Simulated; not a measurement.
# Mn4O8H4, revPBE: a self-consistent calculation at fixed positions

Program: an electronic-structure code (development build), plane waves with its own PAW datasets. The cell is a slab in vacuum. It was generated, and needn't be a real material.

## Input

Lengths are in Å, energies in eV and positions fractional. Keys for the starting density, mixing and convergence are left out.

```yaml
crystal:
  lattice:
    - [10.556218, 0.0, 0.0]
    - [-0.032685, 2.986212, 0.0]
    - [0.0, 0.0, 15.518099]
  atoms:
    - { symbol: Mn, position: [0.142153, 0.235572, 0.029056] }
    - { symbol: Mn, position: [0.35742, 0.667388, 0.167676] }
    - { symbol: Mn, position: [0.637292, 0.150069, 0.197271] }
    - { symbol: Mn, position: [0.855337, 0.717442, 0.054963] }
    - { symbol: O, position: [0.812563, 0.192809, 0.126224] }
    - { symbol: O, position: [0.686415, 0.622675, 0.26566] }
    - { symbol: O, position: [0.315664, 0.209764, 0.100286] }
    - { symbol: O, position: [0.186483, 0.635973, 0.241685] }
    - { symbol: O, position: [0.926414, 0.119658, 0.268933] }
    - { symbol: O, position: [0.569329, 0.681738, 0.126784] }
    - { symbol: O, position: [0.426198, 0.142805, 0.237439] }
    - { symbol: O, position: [0.070822, 0.709671, 0.097915] }
    - { symbol: H, position: [0.889013, 0.144355, 0.213842] }
    - { symbol: H, position: [0.603091, 0.713504, 0.072049] }
    - { symbol: H, position: [0.397831, 0.243487, 0.012506] }
    - { symbol: H, position: [0.103378, 0.670916, 0.153387] }
kpoints:
  mp_grid: { grid: [2, 6, 1], shift: [0.5, 0.0, 0.0] }
magnetization:
  spin_polarized: false
scf:
  occupations: { method: fermi_dirac }
  lower_state_search: "off"
hamiltonian:
  pseudopotentials: { kind: paw }
  xc: revpbe
basis:
  ecutwfc: 420
```

## Result

- Free energy: -20203.5834 eV per cell, -1262.7240 eV per atom (its zero depends on the PAW datasets)
- Energy extrapolated to zero smearing: -20203.1316 eV per cell
- Valence electrons: 112
- k-points at the start of the run: 6
- Spin: not polarised

Electrons near each atom are the smooth valence density's integral over a sphere (radii in Å: Mn 1.40, O 0.95, H 0.66). The spheres may overlap, only waves up to 11 Å⁻¹ are summed, and the values aren't ionic charges.

| Atom | Electrons |
|---|---|
| Mn 1 | 14.35 |
| Mn 2 | 15.23 |
| Mn 3 | 15.08 |
| Mn 4 | 14.47 |
| O 5 | 5.62 |
| O 6 | 5.48 |
| O 7 | 5.65 |
| O 8 | 5.26 |
| O 9 | 5.54 |
| O 10 | 5.93 |
| O 11 | 5.50 |
| O 12 | 5.85 |
| H 13 | 1.16 |
| H 14 | 1.17 |
| H 15 | 0.47 |
| H 16 | 1.15 |

Long-wave Fourier components of the smooth valence density, as its integral over the cell times exp(-iG·r), in electrons:

| h k l | d, Å | Re | Im |
|---|---|---|---|
| 0 0 1 | 15.518 | 60.2 | -75.8 |
| 1 0 0 | 10.556 | -0.53 | -0.19 |
| 1 0 1 | 8.728 | 11.9 | 6.60 |
| 1 0 -1 | 8.728 | 4.73 | -16.1 |
| 0 0 2 | 7.759 | -13.3 | -57.6 |
| 1 0 2 | 6.252 | 22.9 | -1.50 |
| 1 0 -2 | 6.252 | 26.4 | -12.9 |
| 2 0 0 | 5.278 | -11.5 | 0.30 |
| 0 0 3 | 5.173 | -15.9 | -8.11 |
| 2 0 1 | 4.997 | -6.11 | 7.80 |
| 2 0 -1 | 4.997 | -8.68 | -5.96 |
| 1 0 3 | 4.645 | 23.6 | -16.4 |
| 1 0 -3 | 4.645 | 30.2 | 13.8 |
| 2 0 2 | 4.364 | 4.09 | 6.83 |

This state isn't known to be the ground state.
